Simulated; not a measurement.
# Cu2O4Rb2, LC-ωPBE: a self-consistent calculation at fixed positions

Program: an electronic-structure code (development build), plane waves with its own PAW datasets. The cell is strained, with displaced atoms. It was generated, and needn't be a real material.

## Input

Lengths are in Å, energies in eV and positions fractional. Keys for the starting density, mixing and convergence are left out.

```yaml
crystal:
  lattice:
    - [4.811054, 0.113179, -0.045084]
    - [2.263225, -6.095185, 0.050174]
    - [0.051215, 0.065699, -5.569391]
  atoms:
    - { symbol: Cu, position: [0.999525, 0.003801, 0.745366] }
    - { symbol: Cu, position: [0.995827, 0.997324, 0.243501] }
    - { symbol: O, position: [0.094489, 0.789406, 0.992255] }
    - { symbol: O, position: [0.903921, 0.196672, 0.492661] }
    - { symbol: O, position: [0.891681, 0.211682, 0.000122] }
    - { symbol: O, position: [0.112882, 0.797331, 0.503859] }
    - { symbol: Rb, position: [0.307651, 0.382542, 0.752194] }
    - { symbol: Rb, position: [0.683822, 0.615385, 0.259309] }
kpoints:
  mp_grid: { grid: [3, 2, 2], shift: [0, 0, 0] }
magnetization:
  spin_polarized: false
scf:
  occupations: { method: fermi_dirac, width: 0.0102 }
hamiltonian:
  pseudopotentials: { kind: paw }
  xc: lc_wpbe
basis:
  ecutwfc: 420
```

## Result

The hybrid ran on the mesh above. Its free energy and density were then corrected to a 4×3×3 mesh, by adding the change that a PBE run showed between the two meshes.

- Free energy: -22057.3946 eV per cell, -2757.1743 eV per atom (its zero depends on the PAW datasets)
- Valence electrons: 80
- k-points at the start of the run: 8
- Spin: not polarised

Electrons near each atom are the smooth valence density's integral over a sphere (radii in Å: Cu 1.40, O 0.95, Rb 1.40). The spheres may overlap, only waves up to 11 Å⁻¹ are summed, and the values aren't ionic charges.

| Atom | Electrons |
|---|---|
| Cu 1 | 19.48 |
| Cu 2 | 19.41 |
| O 3 | 5.60 |
| O 4 | 5.63 |
| O 5 | 5.60 |
| O 6 | 5.61 |
| Rb 7 | 7.48 |
| Rb 8 | 7.47 |

Long-wave Fourier components of the smooth valence density, as the integral over the cell of the density times exp(-iG·r), in electrons:

| h k l | d, Å | Re | Im |
|---|---|---|---|
| 0 1 0 | 6.146 | 30.6 | -0.13 |
| 0 0 1 | 5.568 | -0.07 | 0.17 |
| 1 0 0 | 4.548 | 45.7 | 0.28 |
| 1 1 0 | 4.408 | 45.9 | 0.26 |
| 0 1 -1 | 4.174 | -8.15 | -0.40 |
| 0 1 1 | 4.080 | 7.33 | -0.26 |
| 1 0 1 | 3.567 | 10.5 | 0.81 |
| 1 0 -1 | 3.480 | -9.48 | 0.11 |
| 1 1 1 | 3.469 | -9.01 | 0.75 |
| 1 1 -1 | 3.442 | 8.38 | 1.15 |
| 1 -1 0 | 3.192 | 30.7 | 0.75 |
| 0 2 0 | 3.073 | 14.1 | -0.42 |
| 1 2 0 | 3.049 | 29.8 | 0.40 |
| 1 -1 1 | 2.805 | -3.53 | -0.36 |

This state isn't known to be the ground state.
